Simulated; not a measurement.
# F2Sr2Se2Cu2, a composed functional: a self-consistent calculation at fixed positions

Program: an electronic-structure code (development build), plane waves with its own PAW datasets. The cell matches entry 1528748 of the Crystallography Open Database, at 0.989 times its volume per atom.

## Input

Lengths are in Å, energies in eV and positions fractional. Keys for the starting density, mixing and convergence are left out.

```yaml
crystal:
  lattice:
    - [4.048147, 0.0, 0.0]
    - [0.0, 4.048147, 0.0]
    - [0.0, 0.0, 8.809676]
  atoms:
    - { symbol: F, position: [0.25, 0.75, 0.5] }
    - { symbol: F, position: [0.75, 0.25, 0.5] }
    - { symbol: Sr, position: [0.25, 0.25, 0.1601] }
    - { symbol: Sr, position: [0.75, 0.75, 0.8399] }
    - { symbol: Se, position: [0.25, 0.25, 0.6708] }
    - { symbol: Se, position: [0.75, 0.75, 0.3292] }
    - { symbol: Cu, position: [0.25, 0.75, 0.0] }
    - { symbol: Cu, position: [0.75, 0.25, 0.0] }
kpoints:
  mp_grid: { grid: [5, 5, 2], shift: [0.5, 0.5, 0.0] }
magnetization:
  spin_polarized: false
scf:
  occupations: { method: fermi_dirac }
  lower_state_search: "off"
hamiltonian:
  pseudopotentials: { kind: paw }
  xc: { exchange: { rpbe: 0.22, slater: 0.78 }, correlation: lyp }
basis:
  ecutwfc: 420
```

## Result

- Free energy: -32284.9357 eV per cell, -4035.6170 eV per atom (its zero depends on the PAW datasets)
- Energy extrapolated to zero smearing: -32284.7807 eV per cell
- Valence electrons: 104
- k-points at the start of the run: 12
- Spin: not polarised

Electrons near each atom are the smooth valence density's integral over a sphere (radii in Å: F 0.96, Sr 1.40, Se 1.40, Cu 1.40). The spheres may overlap, only waves up to 11 Å⁻¹ are summed, and the values aren't ionic charges.

| Atom | Electrons |
|---|---|
| F 1 | 6.53 |
| F 2 | 6.53 |
| Sr 3 | 8.43 |
| Sr 4 | 8.43 |
| Se 5 | 14.58 |
| Se 6 | 14.58 |
| Cu 7 | 18.73 |
| Cu 8 | 18.73 |

Long-wave Fourier components of the smooth valence density, as its integral over the cell times exp(-iG·r), in electrons:

| h k l | d, Å | Re | Im |
|---|---|---|---|
| 0 0 1 | 8.810 | 18.0 | 0.00 |
| 0 0 2 | 4.405 | 25.8 | 0.00 |
| 0 1 1 | 3.678 | 11.7 | 0.00 |
| 0 1 -1 | 3.678 | -11.7 | 0.00 |
| 1 0 1 | 3.678 | 11.7 | 0.00 |
| 1 0 -1 | 3.678 | -11.7 | 0.00 |
| 0 1 2 | 2.981 | -26.2 | 0.00 |
| 0 1 -2 | 2.981 | 26.2 | 0.00 |
| 1 0 2 | 2.981 | -26.2 | 0.00 |
| 1 0 -2 | 2.981 | 26.2 | 0.00 |
| 0 0 3 | 2.937 | 30.3 | 0.00 |
| 1 1 0 | 2.862 | 9.54 | 0.00 |
| 1 -1 0 | 2.862 | -9.54 | 0.00 |
| 1 1 1 | 2.722 | 22.6 | 0.00 |

This state isn't known to be the ground state.
